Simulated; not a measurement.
# F2Se2Mo2, PBE with spin-orbit coupling: a self-consistent calculation at fixed positions

Program: an electronic-structure code (development build), plane waves with its own PAW datasets. The cell is a known structure type with other elements put in, then strained and with its atoms displaced. It was generated, and needn't be a real material.

## Input

Lengths are in Å, energies in eV and positions fractional. Keys for the starting density, mixing and convergence are left out.

```yaml
crystal:
  lattice:
    - [3.746442, -0.053003, 0.135439]
    - [-0.053003, 3.483479, -0.134314]
    - [0.246337, -0.24429, 6.787304]
  atoms:
    - { symbol: F, position: [0.793625, 0.206061, 0.02634] }
    - { symbol: F, position: [0.192605, 0.748082, 0.981899] }
    - { symbol: Se, position: [0.212167, 0.187257, 0.639595] }
    - { symbol: Se, position: [0.738491, 0.730131, 0.349411] }
    - { symbol: Mo, position: [0.181726, 0.272483, 0.22302], spin: 2, spin_axis: [0.99925, -0.01414, 0.03612] }
    - { symbol: Mo, position: [0.684901, 0.751023, 0.751778], spin: 2, spin_axis: [0.99925, -0.01414, 0.03612] }
kpoints:
  mp_grid: { grid: [5, 5, 3], shift: [0.5, 0.0, 0.5] }
magnetization:
  noncollinear: true
  spin_orbit: true
scf:
  occupations: { method: fermi_dirac }
hamiltonian:
  pseudopotentials: { kind: paw_fr }
  xc: pbe
basis:
  ecutwfc: 420
```

## Result

- Free energy: -22467.1558 eV per cell, -3744.5260 eV per atom (its zero depends on the PAW datasets)
- Energy extrapolated to zero smearing: -22467.1019 eV per cell
- Valence electrons: 74
- k-points at the start of the run: 75
- Spin: spinor wavefunctions
- Total spin moment of the cell: about (0.1, 0.0, -0.2) μB

Electrons near each atom are the smooth valence density's integral over a sphere (radii in Å: F 0.96, Se 1.40, Mo 1.40). The spheres may overlap, only waves up to 11 Å⁻¹ are summed, and the values aren't ionic charges. The spin moments are the program's own, under a smooth weight round each atom that overlaps its neighbours', so an atom can show some of a neighbour's spin and they needn't add up to the total.

| Atom | Electrons | Spin moment (x, y, z), μB |
|---|---|---|
| F 1 | 6.73 | 0.03, -0.01, -0.08 |
| F 2 | 6.70 | 0.01, 0.00, -0.02 |
| Se 3 | 15.19 | -0.01, 0.00, 0.03 |
| Se 4 | 15.26 | 0.02, 0.00, -0.04 |
| Mo 5 | 12.56 | 0.57, -0.12, -1.43 |
| Mo 6 | 12.42 | -0.52, 0.11, 1.33 |

Long-wave Fourier components of the smooth valence density, as its integral over the cell times exp(-iG·r), in electrons:

| h k l | d, Å | Re | Im |
|---|---|---|---|
| 0 0 1 | 6.760 | -2.61 | -0.78 |
| 1 0 0 | 3.738 | 5.94 | 0.56 |
| 0 1 0 | 3.475 | 3.38 | 1.12 |
| 0 0 2 | 3.380 | -11.6 | -3.64 |
| 1 0 1 | 3.374 | 6.97 | -4.91 |
| 0 1 -1 | 3.187 | -0.21 | -6.39 |
| 1 0 -1 | 3.178 | -1.52 | 3.34 |
| 0 1 1 | 3.003 | -0.84 | 4.37 |
| 1 0 2 | 2.600 | -15.3 | -5.62 |
| 1 -1 0 | 2.578 | 21.7 | 5.02 |
| 0 1 -2 | 2.517 | 24.1 | 3.44 |
| 1 1 0 | 2.514 | -19.4 | -9.97 |
| 1 -1 1 | 2.496 | -17.1 | 2.87 |
| 1 0 -2 | 2.423 | 19.7 | 1.95 |

This state isn't known to be the ground state.
